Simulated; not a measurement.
# Zn2SnCuS4, PBE: a self-consistent calculation at fixed positions

Program: an electronic-structure code (development build), plane waves with its own PAW datasets. The cell is a known structure type with other elements put in, then strained and with its atoms displaced. It was generated, and needn't be a real material.

## Input

Lengths are in Å, energies in eV and positions fractional. Keys for the starting density, mixing and convergence are left out.

```yaml
crystal:
  lattice:
    - [0.003323, 5.26817, 0.03013]
    - [5.337714, 0.003323, 0.004242]
    - [2.666332, 2.606004, -5.245366]
  atoms:
    - { symbol: Zn, position: [0.724841, 0.249271, 0.470898] }
    - { symbol: Zn, position: [0.265876, 0.770269, 0.489275] }
    - { symbol: Sn, position: [0.033427, 0.029774, 0.995791] }
    - { symbol: Cu, position: [0.496981, 0.513267, 0.992494] }
    - { symbol: S, position: [0.660534, 0.660776, 0.240503] }
    - { symbol: S, position: [0.344581, 0.877102, 0.735135] }
    - { symbol: S, position: [0.128262, 0.108467, 0.255721] }
    - { symbol: S, position: [0.84007, 0.350473, 0.798301] }
kpoints:
  mp_grid: { grid: [4, 4, 4], shift: [0.5, 0.5, 0.5] }
magnetization:
  spin_polarized: false
scf:
  occupations: { method: fermi_dirac }
  lower_state_search: "off"
hamiltonian:
  pseudopotentials: { kind: paw }
  xc: pbe
basis:
  ecutwfc: 420
```

## Result

- Free energy: -22895.2048 eV per cell, -2861.9006 eV per atom (its zero depends on the PAW datasets)
- Energy extrapolated to zero smearing: -22895.1496 eV per cell
- Valence electrons: 81
- k-points at the start of the run: 32
- Spin: not polarised

Electrons near each atom are the smooth valence density's integral over a sphere (radii in Å: Zn 1.40, Sn 1.40, Cu 1.40, S 1.32). The spheres may overlap, only waves up to 11 Å⁻¹ are summed, and the values aren't ionic charges.

| Atom | Electrons |
|---|---|
| Zn 1 | 11.48 |
| Zn 2 | 11.85 |
| Sn 3 | 13.08 |
| Cu 4 | 18.76 |
| S 5 | 5.63 |
| S 6 | 5.75 |
| S 7 | 5.79 |
| S 8 | 5.62 |

Long-wave Fourier components of the smooth valence density, as its integral over the cell times exp(-iG·r), in electrons:

| h k l | d, Å | Re | Im |
|---|---|---|---|
| 0 0 1 | 5.262 | 8.92 | -1.64 |
| 0 1 0 | 4.763 | -3.30 | -0.24 |
| 0 1 1 | 4.757 | -8.71 | -2.74 |
| 1 0 0 | 4.732 | -8.32 | -2.00 |
| 1 0 1 | 4.689 | -1.27 | -1.61 |
| 1 1 1 | 3.752 | 6.90 | -3.01 |
| 1 -1 0 | 3.747 | 6.80 | -1.67 |
| 1 1 0 | 3.068 | 39.5 | -15.2 |
| 1 -1 -1 | 3.062 | 39.1 | 10.6 |
| 1 -1 1 | 3.042 | 39.0 | -4.84 |
| 1 1 2 | 3.042 | 38.6 | 11.6 |
| 1 0 -1 | 2.935 | -5.52 | 0.00 |
| 0 1 -1 | 2.934 | -8.23 | -0.17 |
| 0 1 2 | 2.930 | -2.96 | -2.17 |

This state isn't known to be the ground state.
